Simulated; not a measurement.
# Cr4V2C4, PBE: a self-consistent calculation at fixed positions

Program: an electronic-structure code (development build), plane waves with its own PAW datasets. The cell is strained, with displaced atoms. It was generated, and needn't be a real material.

## Input

Lengths are in Å, energies in eV and positions fractional. Keys for the starting density, mixing and convergence are left out.

```yaml
crystal:
  lattice:
    - [2.90178, -0.010136, -0.000407]
    - [1.467376, -4.719606, 0.001214]
    - [0.000998, 0.002137, -7.10831]
  atoms:
    - { symbol: Cr, position: [0.131204, 0.722757, 0.937622] }
    - { symbol: Cr, position: [0.882791, 0.293706, 0.440775] }
    - { symbol: Cr, position: [0.851605, 0.283295, 0.075632] }
    - { symbol: Cr, position: [0.122665, 0.724238, 0.56568] }
    - { symbol: V, position: [0.402137, 0.186858, 0.749346] }
    - { symbol: V, position: [0.602579, 0.815073, 0.250101] }
    - { symbol: C, position: [0.751464, 0.489482, 0.766664] }
    - { symbol: C, position: [0.230864, 0.494316, 0.254871] }
    - { symbol: C, position: [0.499982, 0.008046, 0.990768] }
    - { symbol: C, position: [0.536139, 0.998297, 0.50842] }
kpoints:
  mp_grid: { grid: [6, 4, 3], shift: [0.0, 0.0, 0.5] }
magnetization:
  spin_polarized: false
scf:
  occupations: { method: fermi_dirac }
  lower_state_search: "off"
hamiltonian:
  pseudopotentials: { kind: paw }
  xc: pbe
basis:
  ecutwfc: 420
```

## Result

- Free energy: -20340.9963 eV per cell, -2034.0996 eV per atom (its zero depends on the PAW datasets)
- Energy extrapolated to zero smearing: -20340.8646 eV per cell
- Valence electrons: 98
- k-points at the start of the run: 38
- Spin: not polarised

Electrons near each atom are the smooth valence density's integral over a sphere (radii in Å: Cr 1.40, V 1.40, C 1.06). The spheres may overlap, only waves up to 11 Å⁻¹ are summed, and the values aren't ionic charges.

| Atom | Electrons |
|---|---|
| Cr 1 | 14.02 |
| Cr 2 | 14.00 |
| Cr 3 | 14.01 |
| Cr 4 | 14.04 |
| V 5 | 13.24 |
| V 6 | 12.91 |
| C 7 | 3.82 |
| C 8 | 3.84 |
| C 9 | 4.16 |
| C 10 | 4.18 |

Long-wave Fourier components of the smooth valence density, as its integral over the cell times exp(-iG·r), in electrons:

| h k l | d, Å | Re | Im |
|---|---|---|---|
| 0 0 1 | 7.108 | -0.23 | -0.10 |
| 0 1 0 | 4.715 | -1.06 | -0.14 |
| 0 1 -1 | 3.930 | -0.72 | -0.75 |
| 0 1 1 | 3.928 | 1.51 | 1.15 |
| 0 0 2 | 3.554 | 9.44 | -1.01 |
| 0 1 -2 | 2.839 | -1.44 | 1.75 |
| 0 1 2 | 2.837 | -3.54 | 0.27 |
| 1 1 0 | 2.779 | 2.26 | 0.60 |
| 1 0 0 | 2.768 | 7.61 | 1.10 |
| 1 1 1 | 2.588 | -12.9 | 0.97 |
| 1 1 -1 | 2.588 | 16.6 | 0.34 |
| 1 0 1 | 2.580 | 13.0 | -0.33 |
| 1 0 -1 | 2.579 | -16.3 | 0.79 |
| 0 0 3 | 2.369 | -2.15 | 0.49 |

This state isn't known to be the ground state.
